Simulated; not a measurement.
# Ru2NdB2, r2SCAN: a self-consistent calculation at fixed positions

Program: an electronic-structure code (development build), plane waves with its own PAW datasets. The cell is a crystal's, with a point defect. It was generated, and needn't be a real material.

## Input

Lengths are in Å, energies in eV and positions fractional. Keys for the starting density, mixing and convergence are left out.

```yaml
crystal:
  lattice:
    - [2.821832, 4.779133, -0.05733]
    - [-2.833635, 4.785948, 0.033192]
    - [-0.049927, -0.007686, 3.109826]
  atoms:
    - { symbol: Ru, position: [0.471251, 0.037356, 0.481683] }
    - { symbol: Ru, position: [0.060782, 0.457389, 0.540052] }
    - { symbol: Nd, position: [0.031321, 0.954283, 0.859626] }
    - { symbol: B, position: [0.32115, 0.333891, 0.061961] }
    - { symbol: B, position: [0.666239, 0.66211, 0.896446] }
kpoints:
  mp_grid: { grid: [4, 4, 6], shift: [0.0, 0.5, 0.0] }
magnetization:
  spin_polarized: false
scf:
  occupations: { method: gaussian, width: 0.0139 }
  lower_state_search: standard
hamiltonian:
  pseudopotentials: { kind: paw }
  xc: r2scan
basis:
  ecutwfc: 500
```

## Result

- Free energy: -19434.8864 eV per cell, -3886.9773 eV per atom (its zero depends on the PAW datasets)
- Energy extrapolated to zero smearing: -19434.8853 eV per cell
- Valence electrons: 52
- k-points at the start of the run: 48
- Spin: not polarised

Electrons near each atom are the smooth valence density's integral over a sphere (radii in Å: Ru 1.40, Nd 1.40, B 1.15). The spheres may overlap, only waves up to 11 Å⁻¹ are summed, and the values aren't ionic charges.

| Atom | Electrons |
|---|---|
| Ru 1 | 15.54 |
| Ru 2 | 15.65 |
| Nd 3 | 11.61 |
| B 4 | 3.32 |
| B 5 | 2.41 |

Long-wave Fourier components of the smooth valence density, as its integral over the cell times exp(-iG·r), in electrons:

| h k l | d, Å | Re | Im |
|---|---|---|---|
| 0 1 0 | 4.872 | 7.48 | -3.68 |
| 1 0 0 | 4.861 | 7.05 | -9.33 |
| 1 1 0 | 4.782 | -18.2 | 3.00 |
| 0 0 1 | 3.109 | -12.9 | 6.93 |
| 1 -1 0 | 2.827 | -7.88 | -0.93 |
| 1 2 0 | 2.780 | 7.93 | 6.24 |
| 2 1 0 | 2.774 | 9.01 | 5.10 |
| 1 0 -1 | 2.655 | 2.83 | -3.35 |
| 0 1 1 | 2.651 | 0.42 | 5.90 |
| 1 1 -1 | 2.612 | 18.5 | -3.86 |
| 1 1 1 | 2.600 | 19.0 | 1.96 |
| 0 1 -1 | 2.591 | 3.92 | 3.96 |
| 1 0 1 | 2.584 | 3.75 | 10.4 |
| 0 2 0 | 2.436 | 16.6 | 3.12 |

This state isn't known to be the ground state.
